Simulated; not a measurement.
# Cd2Tm2, r2SCAN +U: a self-consistent calculation at fixed positions

Program: an electronic-structure code (development build), plane waves with its own PAW datasets. The cell matches entry 1524774 of the Crystallography Open Database, at 1.043 times its volume per atom.

## Input

Lengths are in Å, energies in eV and positions fractional. Keys for the starting density, mixing and convergence are left out.

```yaml
crystal:
  lattice:
    - [3.69623555, 3.69623555, 0.0]
    - [3.69623555, -3.69623555, 0.0]
    - [0.0, 0.0, 3.69623555]
  atoms:
    - { symbol: Cd, position: [0.0, 0.0, 0.0] }
    - { symbol: Cd, position: [0.5, 0.5, 0.0] }
    - { symbol: Tm, position: [0.0, 0.5, 0.5] }
    - { symbol: Tm, position: [0.5, 0.0, 0.5] }
kpoints:
  mp_grid: { grid: [4, 4, 5], shift: [0.5, 0.5, 0.0] }
magnetization:
  spin_polarized: true
scf:
  occupations: { method: gaussian, width: 0.1818 }
hamiltonian:
  pseudopotentials: { kind: paw }
  xc: r2scan
  hubbard:
    projectors: all-electron-ortho-atomic
    sites: [{ species: Tm, l: f, u_eff: 5.09 }]
basis:
  ecutwfc: 500
```

## Result

- Free energy: -42382.3988 eV per cell, -10595.5997 eV per atom (its zero depends on the PAW datasets)
- Energy extrapolated to zero smearing: -42382.3779 eV per cell
- Valence electrons: 86
- k-points at the start of the run: 40 (the crystal's symmetry wasn't imposed)
- Spin: collinear
- Total spin moment of the cell: about 2.2 μB

Electrons near each atom are the smooth valence density's integral over a sphere (radii in Å: Cd 1.40, Tm 1.40). The spheres may overlap, only waves up to 11 Å⁻¹ are summed, and the values aren't ionic charges. The spin moments are the program's own, from other spheres that don't overlap.

| Atom | Electrons | Spin moment, μB |
|---|---|---|
| Cd 1 | 18.81 | 0.01 |
| Cd 2 | 18.81 | 0.01 |
| Tm 3 | 20.93 | 1.08 |
| Tm 4 | 20.93 | 1.08 |

Long-wave Fourier components of the smooth valence density, as its integral over the cell times exp(-iG·r), in electrons:

| h k l | d, Å | Re | Im |
|---|---|---|---|
| 1 1 0 | 3.696 | -4.66 | 0.00 |
| 1 -1 0 | 3.696 | -4.66 | 0.00 |
| 0 0 1 | 3.696 | -4.66 | 0.00 |
| 0 2 0 | 2.614 | 53.4 | 0.00 |
| 1 1 1 | 2.614 | 53.4 | 0.00 |
| 1 1 -1 | 2.614 | 53.4 | 0.00 |
| 1 -1 1 | 2.614 | 53.4 | 0.00 |
| 1 -1 -1 | 2.614 | 53.4 | 0.00 |
| 2 0 0 | 2.614 | 53.4 | 0.00 |
| 0 2 1 | 2.134 | -5.36 | 0.00 |
| 0 2 -1 | 2.134 | -5.36 | 0.00 |
| 2 0 1 | 2.134 | -5.36 | 0.00 |
| 2 0 -1 | 2.134 | -5.36 | 0.00 |
| 2 2 0 | 1.848 | 38.3 | 0.00 |

This state isn't known to be the ground state. An open f shell has many self-consistent states, and a run often ends in a higher one.
